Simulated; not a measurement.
# HgBi2O6, a composed functional: a self-consistent calculation at fixed positions

Program: an electronic-structure code (development build), plane waves with its own PAW datasets. The cell is a known structure type with other elements put in, then strained and with its atoms displaced. It was generated, and needn't be a real material.

## Input

Lengths are in Å, energies in eV and positions fractional. Keys for the starting density, mixing and convergence are left out.

```yaml
crystal:
  lattice:
    - [5.154973, 0.018021, 0.008168]
    - [-2.56188, 4.423044, -0.00457]
    - [0.008395, -0.000577, 5.303169]
  atoms:
    - { symbol: Hg, position: [0.956861, 0.992616, 0.96481] }
    - { symbol: Bi, position: [0.320927, 0.660215, 0.519979] }
    - { symbol: Bi, position: [0.665779, 0.378594, 0.507088] }
    - { symbol: O, position: [0.328431, 0.966215, 0.251217] }
    - { symbol: O, position: [0.028742, 0.410656, 0.275856] }
    - { symbol: O, position: [0.651455, 0.619821, 0.320598] }
    - { symbol: O, position: [0.992687, 0.606729, 0.730706] }
    - { symbol: O, position: [0.60148, 0.012902, 0.704333] }
    - { symbol: O, position: [0.355965, 0.363173, 0.719928] }
kpoints:
  mp_grid: { grid: [4, 4, 4], shift: [0.0, 0.0, 0.0] }
magnetization:
  spin_polarized: false
scf:
  occupations: { method: fermi_dirac }
  lower_state_search: "off"
hamiltonian:
  pseudopotentials: { kind: paw }
  xc: { exchange: rpw86, correlation: lda }
basis:
  ecutwfc: 420
```

## Result

- Free energy: -42616.2240 eV per cell, -4735.1360 eV per atom (its zero depends on the PAW datasets)
- Energy extrapolated to zero smearing: -42616.2161 eV per cell
- Valence electrons: 86
- k-points at the start of the run: 36
- Spin: not polarised

Electrons near each atom are the smooth valence density's integral over a sphere (radii in Å: Hg 1.40, Bi 1.40, O 0.95). The spheres may overlap, only waves up to 11 Å⁻¹ are summed, and the values aren't ionic charges.

| Atom | Electrons |
|---|---|
| Hg 1 | 18.29 |
| Bi 2 | 13.98 |
| Bi 3 | 14.64 |
| O 4 | 5.62 |
| O 5 | 5.78 |
| O 6 | 6.19 |
| O 7 | 5.93 |
| O 8 | 5.84 |
| O 9 | 5.92 |

Long-wave Fourier components of the smooth valence density, as its integral over the cell times exp(-iG·r), in electrons:

| h k l | d, Å | Re | Im |
|---|---|---|---|
| 0 0 1 | 5.303 | -13.1 | 5.73 |
| 1 0 0 | 4.470 | 2.68 | 1.63 |
| 1 -1 0 | 4.443 | 1.81 | 0.19 |
| 0 1 0 | 4.432 | -3.08 | 3.10 |
| 1 0 1 | 3.422 | 21.6 | 2.71 |
| 1 0 -1 | 3.413 | 23.5 | 1.72 |
| 1 -1 1 | 3.410 | 16.8 | 5.45 |
| 0 1 -1 | 3.401 | 24.3 | -3.59 |
| 1 -1 -1 | 3.401 | 20.8 | 1.82 |
| 0 1 1 | 3.400 | 27.7 | 1.15 |
| 0 0 2 | 2.652 | 1.48 | 2.36 |
| 2 -1 0 | 2.577 | 12.9 | 8.67 |
| 1 1 0 | 2.571 | 10.6 | 2.02 |
| 1 -2 0 | 2.556 | 11.4 | 5.72 |

This state isn't known to be the ground state.
